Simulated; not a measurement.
# AgO2Cu, a composed functional: a self-consistent calculation at fixed positions

Program: an electronic-structure code (development build), plane waves with its own PAW datasets. The cell is disordered. It was generated, and needn't be a real material.

## Input

Lengths are in Å, energies in eV and positions fractional. Keys for the starting density, mixing and convergence are left out.

```yaml
crystal:
  lattice:
    - [3.688499, -0.11249, -0.041032]
    - [-1.049598, 3.991422, -0.397057]
    - [0.661483, -0.134062, 3.486342]
  atoms:
    - { symbol: Ag, position: [0.884179, 0.65048, 0.546717] }
    - { symbol: O, position: [0.384036, 0.82162, 0.941173] }
    - { symbol: O, position: [0.506708, 0.152956, 0.310828] }
    - { symbol: Cu, position: [0.199048, 0.273745, 0.894229] }
kpoints:
  mp_grid: { grid: [5, 5, 5], shift: [0.0, 0.5, 0.0] }
magnetization:
  spin_polarized: false
scf:
  occupations: { method: gaussian, width: 0.0175 }
  lower_state_search: "off"
hamiltonian:
  pseudopotentials: { kind: paw }
  xc: { exchange: { pbe: 0.37, slater: 0.63 }, correlation: pbesol }
basis:
  ecutwfc: 420
```

## Result

- Free energy: -15154.5655 eV per cell, -3788.6414 eV per atom (its zero depends on the PAW datasets)
- Energy extrapolated to zero smearing: -15154.5653 eV per cell
- Valence electrons: 50
- k-points at the start of the run: 63
- Spin: not polarised

Electrons near each atom are the smooth valence density's integral over a sphere (radii in Å: Ag 1.40, O 0.95, Cu 1.40). The spheres may overlap, only waves up to 11 Å⁻¹ are summed, and the values aren't ionic charges.

| Atom | Electrons |
|---|---|
| Ag 1 | 17.95 |
| O 2 | 5.41 |
| O 3 | 5.38 |
| Cu 4 | 18.36 |

Long-wave Fourier components of the smooth valence density, as the integral over the cell of the density times exp(-iG·r), in electrons:

| h k l | d, Å | Re | Im |
|---|---|---|---|
| 0 1 0 | 3.942 | -6.02 | -3.51 |
| 1 0 0 | 3.510 | 6.99 | -8.32 |
| 0 0 1 | 3.463 | 1.46 | 10.8 |
| 1 -1 0 | 3.040 | 7.62 | -7.81 |
| 0 1 -1 | 2.796 | 4.47 | -10.6 |
| 1 0 1 | 2.649 | 0.88 | -12.3 |
| 1 -1 1 | 2.584 | 2.08 | 26.5 |
| 0 1 1 | 2.443 | 6.45 | -18.4 |
| 1 1 0 | 2.339 | -23.3 | -0.35 |
| 1 0 -1 | 2.315 | -11.6 | -24.9 |
| 1 -1 -1 | 2.070 | 8.85 | 7.15 |
| 0 2 0 | 1.971 | -16.2 | -4.93 |
| 1 -2 0 | 1.946 | -12.8 | 13.3 |
| 1 1 1 | 1.946 | 4.20 | -14.0 |

This state isn't known to be the ground state.
